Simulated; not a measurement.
# BiAgCs2Br6, PBE: a self-consistent calculation at fixed positions

Program: an electronic-structure code (development build), plane waves with its own PAW datasets. The cell is strained, with displaced atoms. It was generated, and needn't be a real material.

## Input

Lengths are in Å, energies in eV and positions fractional. Keys for the starting density, mixing and convergence are left out.

```yaml
crystal:
  lattice:
    - [0.101216, 5.745803, 5.719629]
    - [5.523949, 0.097952, 5.722893]
    - [5.523454, 5.748572, 0.098447]
  atoms:
    - { symbol: Bi, position: [0.993791, 0.005322, 0.950197] }
    - { symbol: Ag, position: [0.465134, 0.530504, 0.502454] }
    - { symbol: Cs, position: [0.259983, 0.264193, 0.23968] }
    - { symbol: Cs, position: [0.743047, 0.734277, 0.755692] }
    - { symbol: Br, position: [0.276, 0.745118, 0.246077] }
    - { symbol: Br, position: [0.281351, 0.7383, 0.781634] }
    - { symbol: Br, position: [0.73793, 0.284701, 0.724436] }
    - { symbol: Br, position: [0.711166, 0.245077, 0.276994] }
    - { symbol: Br, position: [0.232507, 0.279466, 0.767598] }
    - { symbol: Br, position: [0.788821, 0.704938, 0.245766] }
kpoints:
  mp_grid: { grid: [3, 3, 3], shift: [0.0, 0.0, 0.0] }
magnetization:
  spin_polarized: false
scf:
  occupations: { method: fermi_dirac }
  lower_state_search: "off"
hamiltonian:
  pseudopotentials: { kind: paw }
  xc: pbe
basis:
  ecutwfc: 420
```

## Result

- Free energy: -48037.9994 eV per cell, -4803.7999 eV per atom (its zero depends on the PAW datasets)
- Energy extrapolated to zero smearing: -48037.9992 eV per cell
- Valence electrons: 94
- k-points at the start of the run: 14
- Spin: not polarised

Electrons near each atom are the smooth valence density's integral over a sphere (radii in Å: Bi 1.40, Ag 1.40, Cs 1.40, Br 1.40). The spheres may overlap, only waves up to 11 Å⁻¹ are summed, and the values aren't ionic charges.

| Atom | Electrons |
|---|---|
| Bi 1 | 12.67 |
| Ag 2 | 17.98 |
| Cs 3 | 6.68 |
| Cs 4 | 6.68 |
| Br 5 | 6.10 |
| Br 6 | 6.21 |
| Br 7 | 6.08 |
| Br 8 | 6.06 |
| Br 9 | 6.07 |
| Br 10 | 6.06 |

Long-wave Fourier components of the smooth valence density, as its integral over the cell times exp(-iG·r), in electrons:

| h k l | d, Å | Re | Im |
|---|---|---|---|
| 1 1 1 | 6.594 | -3.64 | 3.30 |
| 0 1 0 | 6.445 | -9.99 | 2.75 |
| 0 0 1 | 6.443 | -4.35 | 3.72 |
| 1 0 0 | 6.435 | -6.83 | -3.32 |
| 1 0 1 | 5.697 | 25.7 | 4.00 |
| 1 1 0 | 5.671 | 26.8 | 0.11 |
| 0 1 1 | 5.472 | 25.7 | 1.07 |
| 2 1 1 | 4.053 | 23.9 | 8.23 |
| 0 1 -1 | 3.986 | 24.6 | -3.29 |
| 1 1 2 | 3.982 | 23.9 | 7.20 |
| 1 2 1 | 3.974 | 25.1 | -0.37 |
| 1 -1 0 | 3.912 | 23.5 | 5.42 |
| 1 0 -1 | 3.903 | 24.8 | -2.08 |
| 2 1 2 | 3.460 | -2.59 | 1.80 |

This state isn't known to be the ground state.
